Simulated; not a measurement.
# NaBeH3, a composed functional: a self-consistent calculation at fixed positions

Program: an electronic-structure code (development build), plane waves with its own PAW datasets. The cell is a slab in vacuum. It was generated, and needn't be a real material.

## Input

Lengths are in Å, energies in eV and positions fractional. Keys for the starting density, mixing and convergence are left out.

```yaml
crystal:
  lattice:
    - [3.172798, 0.0, 0.0]
    - [0.002718, 4.518456, 0.0]
    - [0.0, 0.0, 18.14623919]
  atoms:
    - { symbol: Na, position: [0.493922, 0.369188, 0.46841662] }
    - { symbol: Be, position: [0.996528, 0.871432, 0.471371] }
    - { symbol: H, position: [0.007933, 0.622055, 0.52741219] }
    - { symbol: H, position: [0.510589, 0.867943, 0.4687104] }
    - { symbol: H, position: [0.004855, 0.122235, 0.53158338] }
kpoints:
  mp_grid: { grid: [6, 4, 1], shift: [0.0, 0.0, 0.0] }
magnetization:
  spin_polarized: false
scf:
  occupations: { method: cold, width: 0.0639 }
  lower_state_search: "off"
hamiltonian:
  pseudopotentials: { kind: paw }
  xc: { exchange: { pbe: 0.61, rpw86: 0.39 }, correlation: pbe }
efield:
  axis: 3
  dipole_correction: true
basis:
  ecutwfc: 420
```

## Result

- Free energy: -1629.9140 eV per cell, -325.9828 eV per atom (its zero depends on the PAW datasets)
- Energy extrapolated to zero smearing: -1629.9140 eV per cell
- Valence electrons: 14
- k-points at the start of the run: 14
- Spin: not polarised

Electrons near each atom are the smooth valence density's integral over a sphere (radii in Å: Na 1.40, Be 1.31, H 0.66). The spheres may overlap, only waves up to 11 Å⁻¹ are summed, and the values aren't ionic charges.

| Atom | Electrons |
|---|---|
| Na 1 | 8.40 |
| Be 2 | 2.10 |
| H 3 | 0.65 |
| H 4 | 0.67 |
| H 5 | 0.64 |

Long-wave Fourier components of the smooth valence density, as its integral over the cell times exp(-iG·r), in electrons:

| h k l | d, Å | Re | Im |
|---|---|---|---|
| 0 0 1 | 18.146 | -13.6 | -1.83 |
| 0 0 2 | 9.073 | 12.3 | 3.45 |
| 0 0 3 | 6.049 | -10.5 | -4.72 |
| 0 0 4 | 4.537 | 8.33 | 5.58 |
| 0 1 0 | 4.519 | -3.75 | -4.05 |
| 0 1 1 | 4.385 | 2.89 | 4.74 |
| 0 1 -1 | 4.385 | 4.48 | 3.21 |
| 0 1 2 | 4.045 | -1.92 | -5.24 |
| 0 1 -2 | 4.045 | -5.04 | -2.23 |
| 0 0 5 | 3.629 | -6.09 | -6.07 |
| 0 1 3 | 3.620 | 0.87 | 5.52 |
| 0 1 -3 | 3.620 | 5.41 | 1.15 |
| 0 1 4 | 3.201 | 0.21 | -5.53 |
| 0 1 -4 | 3.201 | -5.53 | -0.03 |

This state isn't known to be the ground state.
